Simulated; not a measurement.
# Pb2I6, revPBE0: a self-consistent calculation at fixed positions

Program: an electronic-structure code (development build), plane waves with its own PAW datasets. The cell is a known structure type with other elements put in, then strained and with its atoms displaced. It was generated, and needn't be a real material.

## Input

Lengths are in Å, energies in eV and positions fractional. Keys for the starting density, mixing and convergence are left out.

```yaml
crystal:
  lattice:
    - [3.735876, 6.294824, -0.045207]
    - [-3.884109, 6.380407, -0.051117]
    - [0.054842, -4.276177, 6.940436]
  atoms:
    - { symbol: Pb, position: [0.178387, 0.176718, 0.484705] }
    - { symbol: Pb, position: [0.831793, 0.844034, 0.505184] }
    - { symbol: I, position: [0.44447, 0.045605, 0.238146] }
    - { symbol: I, position: [0.756033, 0.420854, 0.231763] }
    - { symbol: I, position: [0.05975, 0.726501, 0.246316] }
    - { symbol: I, position: [0.568003, 0.944691, 0.773296] }
    - { symbol: I, position: [0.253594, 0.581985, 0.755458] }
    - { symbol: I, position: [0.924879, 0.289529, 0.773351] }
kpoints:
  mp_grid: { grid: [2, 2, 2], shift: [0, 0, 0] }
magnetization:
  spin_polarized: false
scf:
  occupations: { method: gaussian, width: 0.0378 }
hamiltonian:
  pseudopotentials: { kind: paw }
  xc: revpbe0
basis:
  ecutwfc: 420
```

## Result

The hybrid ran on the mesh above. Its free energy and density were then corrected to a 3×3×3 mesh, by adding the change that a revPBE run showed between the two meshes.

- Free energy: -68961.5884 eV per cell, -8620.1986 eV per atom (its zero depends on the PAW datasets)
- Valence electrons: 130
- k-points at the start of the run: 8
- Spin: not polarised

Electrons near each atom are the smooth valence density's integral over a sphere (radii in Å: Pb 1.40, I 1.40). The spheres may overlap, only waves up to 11 Å⁻¹ are summed, and the values aren't ionic charges.

| Atom | Electrons |
|---|---|
| Pb 1 | 11.86 |
| Pb 2 | 11.85 |
| I 3 | 15.10 |
| I 4 | 15.07 |
| I 5 | 15.08 |
| I 6 | 15.05 |
| I 7 | 15.08 |
| I 8 | 15.03 |

Long-wave Fourier components of the smooth valence density, as its integral over the cell times exp(-iG·r), in electrons:

| h k l | d, Å | Re | Im |
|---|---|---|---|
| 0 0 1 | 6.908 | -15.8 | -0.89 |
| 0 1 0 | 6.269 | 7.98 | 0.58 |
| 1 0 0 | 6.160 | 10.5 | 2.05 |
| 1 1 -1 | 6.085 | 11.0 | -5.52 |
| 0 1 -1 | 5.587 | -14.5 | 0.81 |
| 1 0 -1 | 5.501 | -15.7 | 4.11 |
| 1 1 0 | 5.370 | -20.0 | 0.79 |
| 0 1 1 | 4.057 | -5.41 | -2.72 |
| 1 1 -2 | 4.040 | -5.16 | 3.31 |
| 1 0 1 | 4.030 | -4.99 | 1.31 |
| 1 -1 0 | 3.809 | -25.9 | 0.76 |
| 1 2 -1 | 3.731 | -7.56 | -2.62 |
| 2 1 -1 | 3.659 | -17.5 | -3.57 |
| 0 1 -2 | 3.524 | 8.91 | -4.76 |

This state isn't known to be the ground state.
